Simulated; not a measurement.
# Li2Ag2Sr, a composed functional: a self-consistent calculation at fixed positions

Program: an electronic-structure code (development build), plane waves with its own PAW datasets. The cell is disordered. It was generated, and needn't be a real material.

## Input

Lengths are in Å, energies in eV and positions fractional. Keys for the starting density, mixing and convergence are left out.

```yaml
crystal:
  lattice:
    - [5.118284, 0.162377, -0.29969]
    - [0.187373, 4.679732, -0.201402]
    - [-1.599319, 0.264595, 4.575837]
  atoms:
    - { symbol: Li, position: [0.013113, 0.138333, 0.096134] }
    - { symbol: Li, position: [0.480967, 0.099901, 0.89925] }
    - { symbol: Ag, position: [0.764037, 0.175899, 0.470718] }
    - { symbol: Ag, position: [0.438413, 0.754374, 0.434202] }
    - { symbol: Sr, position: [0.106536, 0.633138, 0.796552] }
kpoints:
  mp_grid: { grid: [4, 4, 4], shift: [0.5, 0.0, 0.5] }
magnetization:
  spin_polarized: false
scf:
  occupations: { method: cold, width: 0.2647 }
  lower_state_search: "off"
hamiltonian:
  pseudopotentials: { kind: paw }
  xc: { exchange: r2scan, correlation: pbe }
basis:
  ecutwfc: 500
```

## Result

- Free energy: -19170.7773 eV per cell, -3834.1555 eV per atom (its zero depends on the PAW datasets)
- Energy extrapolated to zero smearing: -19170.7769 eV per cell
- Valence electrons: 54
- k-points at the start of the run: 32
- Spin: not polarised

Electrons near each atom are the smooth valence density's integral over a sphere (radii in Å: Li 1.40, Ag 1.40, Sr 1.40). The spheres may overlap, only waves up to 11 Å⁻¹ are summed, and the values aren't ionic charges.

| Atom | Electrons |
|---|---|
| Li 1 | 2.75 |
| Li 2 | 2.69 |
| Ag 3 | 18.13 |
| Ag 4 | 18.14 |
| Sr 5 | 8.13 |

Long-wave Fourier components of the smooth valence density, as its integral over the cell times exp(-iG·r), in electrons:

| h k l | d, Å | Re | Im |
|---|---|---|---|
| 1 0 0 | 4.725 | -7.91 | 5.17 |
| 0 1 0 | 4.673 | 6.43 | 3.60 |
| 0 0 1 | 4.484 | -24.2 | -2.75 |
| 1 0 -1 | 4.140 | 8.75 | -18.7 |
| 1 1 0 | 3.465 | 16.9 | -3.31 |
| 0 1 1 | 3.287 | -5.49 | -5.77 |
| 1 -1 0 | 3.196 | -21.4 | 18.2 |
| 0 1 -1 | 3.186 | -4.39 | 2.63 |
| 1 1 -1 | 3.164 | -6.66 | 13.3 |
| 1 -1 -1 | 3.037 | 5.96 | -15.6 |
| 1 0 1 | 2.766 | 12.8 | -3.00 |
| 2 0 -1 | 2.527 | -0.33 | -9.63 |
| 1 1 1 | 2.453 | -21.4 | 0.94 |
| 1 0 -2 | 2.416 | -8.34 | 16.9 |

This state isn't known to be the ground state.
